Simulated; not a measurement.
# Cl4Li2, PBE: a self-consistent calculation at fixed positions

Program: an electronic-structure code (development build), plane waves with its own PAW datasets. The cell is a known structure type with other elements put in, then strained and with its atoms displaced. It was generated, and needn't be a real material.

## Input

Lengths are in Å, energies in eV and positions fractional. Keys for the starting density, mixing and convergence are left out.

```yaml
crystal:
  lattice:
    - [1.714124, 3.055441, -0.035747]
    - [-1.865972, 3.143111, -0.013645]
    - [-0.069668, -0.089887, 11.343579]
  atoms:
    - { symbol: Cl, position: [0.306612, 0.342583, 0.00986] }
    - { symbol: Cl, position: [0.609797, 0.686894, 0.50774] }
    - { symbol: Li, position: [0.293766, 0.384122, 0.380461] }
    - { symbol: Li, position: [0.67984, 0.632756, 0.877188] }
    - { symbol: Cl, position: [0.983385, 0.972987, 0.261658] }
    - { symbol: Cl, position: [0.00539, 0.96608, 0.736519] }
kpoints:
  mp_grid: { grid: [6, 6, 2], shift: [0.5, 0.0, 0.5] }
magnetization:
  spin_polarized: false
scf:
  occupations: { method: fermi_dirac }
  lower_state_search: "off"
hamiltonian:
  pseudopotentials: { kind: paw }
  xc: pbe
basis:
  ecutwfc: 420
```

## Result

- Free energy: -4732.5126 eV per cell, -788.7521 eV per atom (its zero depends on the PAW datasets)
- Energy extrapolated to zero smearing: -4732.3565 eV per cell
- Valence electrons: 34
- k-points at the start of the run: 36
- Spin: not polarised

Electrons near each atom are the smooth valence density's integral over a sphere (radii in Å: Cl 1.28, Li 1.40). The spheres may overlap, only waves up to 11 Å⁻¹ are summed, and the values aren't ionic charges.

| Atom | Electrons |
|---|---|
| Cl 1 | 6.05 |
| Cl 2 | 6.04 |
| Li 3 | 2.87 |
| Li 4 | 2.66 |
| Cl 5 | 6.07 |
| Cl 6 | 6.03 |

Long-wave Fourier components of the smooth valence density, as its integral over the cell times exp(-iG·r), in electrons:

| h k l | d, Å | Re | Im |
|---|---|---|---|
| 0 0 1 | 11.342 | -1.10 | -0.07 |
| 0 0 2 | 5.671 | 0.31 | 3.41 |
| 0 0 3 | 3.781 | 2.02 | -0.24 |
| 0 1 0 | 3.165 | 1.12 | 1.86 |
| 1 1 0 | 3.096 | 2.35 | 1.08 |
| 0 1 1 | 3.051 | -3.25 | -4.34 |
| 0 1 -1 | 3.046 | 1.21 | -4.54 |
| 1 0 0 | 3.033 | 1.82 | -0.96 |
| 1 1 -1 | 2.999 | -4.45 | 3.36 |
| 1 1 1 | 2.975 | 1.41 | 3.66 |
| 1 0 -1 | 2.944 | 2.85 | -2.64 |
| 1 0 1 | 2.917 | -1.42 | -3.05 |
| 0 0 4 | 2.836 | 8.77 | -0.91 |
| 0 1 2 | 2.767 | -9.04 | -3.16 |

This state isn't known to be the ground state.
